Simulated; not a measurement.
# H4Al4Sr2As, PBE: a self-consistent calculation at fixed positions

Program: an electronic-structure code (development build), plane waves with its own PAW datasets. The cell is a crystal's, with a point defect. It was generated, and needn't be a real material.

## Input

Lengths are in Å, energies in eV and positions fractional. Keys for the starting density, mixing and convergence are left out.

```yaml
crystal:
  lattice:
    - [7.227929, 4.224081, -0.008379]
    - [-2.397386, 4.203429, 0.01977]
    - [-0.014684, 0.01534, 4.956742]
  atoms:
    - { symbol: H, position: [0.171606, 0.48489, 0.105342] }
    - { symbol: H, position: [0.670755, 0.000919, 0.121841] }
    - { symbol: H, position: [0.336782, 0.991242, 0.906949] }
    - { symbol: H, position: [0.832622, 0.509899, 0.895199] }
    - { symbol: Al, position: [0.169927, 0.50738, 0.450534] }
    - { symbol: Al, position: [0.680039, 0.003802, 0.468338] }
    - { symbol: Al, position: [0.339673, 0.986804, 0.538278] }
    - { symbol: Al, position: [0.83192, 0.496615, 0.529112] }
    - { symbol: Sr, position: [0.999373, 0.009905, 0.999537] }
    - { symbol: Sr, position: [0.483915, 0.484925, 0.007007] }
    - { symbol: As, position: [0.314234, 0.96849, 0.139086] }
kpoints:
  mp_grid: { grid: [2, 4, 4], shift: [0.5, 0.5, 0.5] }
magnetization:
  spin_polarized: false
scf:
  occupations: { method: fermi_dirac }
  lower_state_search: "off"
hamiltonian:
  pseudopotentials: { kind: paw }
  xc: pbe
basis:
  ecutwfc: 420
```

## Result

- Free energy: -14154.0961 eV per cell, -1286.7360 eV per atom (its zero depends on the PAW datasets)
- Energy extrapolated to zero smearing: -14154.0558 eV per cell
- Valence electrons: 51
- k-points at the start of the run: 16
- Spin: not polarised

Electrons near each atom are the smooth valence density's integral over a sphere (radii in Å: H 0.66, Al 1.40, Sr 1.40, As 1.40). The spheres may overlap, only waves up to 11 Å⁻¹ are summed, and the values aren't ionic charges.

| Atom | Electrons |
|---|---|
| H 1 | 0.66 |
| H 2 | 0.65 |
| H 3 | 1.12 |
| H 4 | 0.63 |
| Al 5 | 2.00 |
| Al 6 | 2.00 |
| Al 7 | 2.61 |
| Al 8 | 1.96 |
| Sr 9 | 8.03 |
| Sr 10 | 8.06 |
| As 11 | 15.14 |

Long-wave Fourier components of the smooth valence density, as its integral over the cell times exp(-iG·r), in electrons:

| h k l | d, Å | Re | Im |
|---|---|---|---|
| 1 0 0 | 8.371 | -5.50 | -13.7 |
| 0 0 1 | 4.957 | 18.6 | -10.4 |
| 0 1 0 | 4.839 | 12.5 | 1.55 |
| 1 0 -1 | 4.269 | 5.67 | -11.9 |
| 1 0 1 | 4.261 | -11.7 | -4.08 |
| 1 1 0 | 4.208 | 6.01 | -10.9 |
| 2 0 0 | 4.186 | -0.39 | 10.3 |
| 1 -1 0 | 4.170 | 1.50 | -9.24 |
| 0 1 1 | 3.477 | 8.45 | -7.68 |
| 0 1 -1 | 3.448 | 5.32 | 8.63 |
| 1 1 1 | 3.218 | 2.54 | -4.44 |
| 1 -1 -1 | 3.204 | 10.8 | -9.66 |
| 2 0 -1 | 3.201 | 1.34 | 0.22 |
| 1 1 -1 | 3.198 | 14.1 | -7.56 |

This state isn't known to be the ground state.
